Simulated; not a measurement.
# N8Ba6Cu2, r2SCAN: a self-consistent calculation at fixed positions

Program: an electronic-structure code (development build), plane waves with its own PAW datasets. The cell is a known structure type with other elements put in, then strained and with its atoms displaced. It was generated, and needn't be a real material.

## Input

Lengths are in Å, energies in eV and positions fractional. Keys for the starting density, mixing and convergence are left out.

```yaml
crystal:
  lattice:
    - [7.32561, 0.000957, 0.014686]
    - [2.88675, 6.704995, 0.003371]
    - [2.899067, 1.892849, 6.457681]
  atoms:
    - { symbol: "N", position: [0.995521, 0.4972, 0.257401] }
    - { symbol: "N", position: [0.242326, 0.006678, 0.492405] }
    - { symbol: "N", position: [0.495955, 0.247298, 0.996739] }
    - { symbol: "N", position: [0.002734, 0.501813, 0.747679] }
    - { symbol: "N", position: [0.750027, 0.0097, 0.495397] }
    - { symbol: "N", position: [0.493677, 0.756068, 0.005164] }
    - { symbol: Ba, position: [0.677379, 0.836836, 0.242878] }
    - { symbol: Ba, position: [0.246641, 0.663957, 0.8335] }
    - { symbol: Ba, position: [0.83777, 0.245191, 0.661985] }
    - { symbol: Ba, position: [0.332264, 0.160949, 0.745681] }
    - { symbol: Ba, position: [0.752582, 0.332727, 0.159961] }
    - { symbol: Ba, position: [0.165181, 0.747911, 0.32863] }
    - { symbol: "N", position: [0.001874, 0.992768, 0.003447] }
    - { symbol: "N", position: [0.502234, 0.503994, 0.493109] }
    - { symbol: Cu, position: [0.256237, 0.243777, 0.249359] }
    - { symbol: Cu, position: [0.745829, 0.751326, 0.75391] }
kpoints:
  mp_grid: { grid: [3, 3, 3], shift: [0.5, 0.5, 0.5] }
magnetization:
  spin_polarized: false
scf:
  occupations: { method: gaussian, width: 0.0606 }
  lower_state_search: "off"
hamiltonian:
  pseudopotentials: { kind: paw }
  xc: r2scan
basis:
  ecutwfc: 500
```

## Result

- Free energy: -52124.7305 eV per cell, -3257.7957 eV per atom (its zero depends on the PAW datasets)
- Energy extrapolated to zero smearing: -52124.6996 eV per cell
- Valence electrons: 138
- k-points at the start of the run: 14
- Spin: not polarised

Electrons near each atom are the smooth valence density's integral over a sphere (radii in Å: N 1.02, Ba 1.40, Cu 1.40). The spheres may overlap, only waves up to 11 Å⁻¹ are summed, and the values aren't ionic charges.

| Atom | Electrons |
|---|---|
| N 1 | 4.55 |
| N 2 | 4.58 |
| N 3 | 4.56 |
| N 4 | 4.55 |
| N 5 | 4.55 |
| N 6 | 4.55 |
| Ba 7 | 7.43 |
| Ba 8 | 7.41 |
| Ba 9 | 7.42 |
| Ba 10 | 7.42 |
| Ba 11 | 7.42 |
| Ba 12 | 7.43 |
| N 13 | 4.55 |
| N 14 | 4.50 |
| Cu 15 | 18.79 |
| Cu 16 | 18.62 |

Long-wave Fourier components of the smooth valence density, as its integral over the cell times exp(-iG·r), in electrons:

| h k l | d, Å | Re | Im |
|---|---|---|---|
| 0 0 1 | 6.452 | 0.64 | -0.80 |
| 1 0 0 | 6.447 | 0.12 | -0.07 |
| 0 1 0 | 6.434 | 1.52 | -0.18 |
| 1 1 1 | 5.655 | -0.17 | 0.00 |
| 1 0 1 | 5.398 | -24.5 | 0.35 |
| 1 1 0 | 5.379 | -24.4 | 0.20 |
| 0 1 1 | 5.374 | -23.8 | 0.81 |
| 0 1 -1 | 4.025 | 19.4 | 1.86 |
| 1 0 -1 | 4.021 | 18.3 | 0.16 |
| 1 -1 0 | 4.020 | 19.0 | -0.77 |
| 1 1 2 | 3.627 | 40.1 | -0.93 |
| 2 1 1 | 3.626 | 40.0 | 0.24 |
| 1 2 1 | 3.615 | 40.4 | 0.72 |
| 1 -1 1 | 3.416 | -1.62 | -0.58 |

This state isn't known to be the ground state.
